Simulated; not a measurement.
# Cs2Lu6V2, PBE with spin-orbit coupling: a self-consistent calculation at fixed positions

Program: an electronic-structure code (development build), plane waves with its own PAW datasets. The cell is a known structure type with other elements put in, at an estimated volume. It was generated, and needn't be a real material.

## Input

Lengths are in Å, energies in eV and positions fractional. Keys for the starting density, mixing and convergence are left out.

```yaml
crystal:
  lattice:
    - [3.589711, 6.217561, 0.0]
    - [-3.589711, 6.217561, 0.0]
    - [0.0, 0.0, 5.986386]
  atoms:
    - { symbol: Cs, position: [0.3333, 0.3334, 0.25] }
    - { symbol: Cs, position: [0.6666, 0.6667, 0.75] }
    - { symbol: Lu, position: [0.169, 0.662, 0.75] }
    - { symbol: Lu, position: [0.338, 0.831, 0.25] }
    - { symbol: Lu, position: [0.169, 0.169, 0.75] }
    - { symbol: Lu, position: [0.831, 0.338, 0.25] }
    - { symbol: Lu, position: [0.662, 0.169, 0.75] }
    - { symbol: Lu, position: [0.831, 0.831, 0.25] }
    - { symbol: V, position: [0.0, 0.0, 0.0] }
    - { symbol: V, position: [0.0, 0.0, 0.5] }
kpoints:
  mp_grid: { grid: [3, 3, 3], shift: [0.0, 0.0, 0.5] }
magnetization:
  noncollinear: true
  spin_orbit: true
scf:
  occupations: { method: fermi_dirac }
hamiltonian:
  pseudopotentials: { kind: paw_fr }
  xc: pbe
basis:
  ecutwfc: 420
```

## Result

- Free energy: -105663.8521 eV per cell, -10566.3852 eV per atom (its zero depends on the PAW datasets)
- Energy extrapolated to zero smearing: -105663.5630 eV per cell
- Valence electrons: 194
- k-points at the start of the run: 8
- Spin: spinor wavefunctions, with every site's spin moment under 0.01 μB

Electrons near each atom are the smooth valence density's integral over a sphere (radii in Å: Cs 1.40, Lu 1.40, V 1.40). The spheres may overlap, only waves up to 11 Å⁻¹ are summed, and the values aren't ionic charges.

| Atom | Electrons |
|---|---|
| Cs 1 | 6.75 |
| Cs 2 | 6.75 |
| Lu 3 | 23.05 |
| Lu 4 | 23.05 |
| Lu 5 | 23.05 |
| Lu 6 | 23.05 |
| Lu 7 | 23.05 |
| Lu 8 | 23.05 |
| V 9 | 12.72 |
| V 10 | 12.72 |

Long-wave Fourier components of the smooth valence density, as its integral over the cell times exp(-iG·r), in electrons:

| h k l | d, Å | Re | Im |
|---|---|---|---|
| 0 1 0 | 6.218 | 36.9 | 0.00 |
| 1 0 0 | 6.218 | 36.9 | 0.00 |
| 1 1 0 | 6.218 | 36.9 | 0.00 |
| 0 1 1 | 4.312 | 27.6 | 0.00 |
| 0 1 -1 | 4.312 | -27.6 | 0.00 |
| 1 0 1 | 4.312 | 27.6 | 0.00 |
| 1 0 -1 | 4.312 | -27.6 | 0.00 |
| 1 1 1 | 4.312 | -27.6 | 0.00 |
| 1 1 -1 | 4.312 | 27.6 | 0.00 |
| 1 -1 0 | 3.590 | -10.6 | 0.00 |
| 1 2 0 | 3.590 | -10.6 | 0.00 |
| 2 1 0 | 3.590 | -10.6 | 0.00 |
| 0 2 0 | 3.109 | -38.7 | 0.00 |
| 2 0 0 | 3.109 | -38.7 | 0.00 |

A later search on this cell and these settings reached a state 49 meV per atom lower, so the state above isn't the ground state.
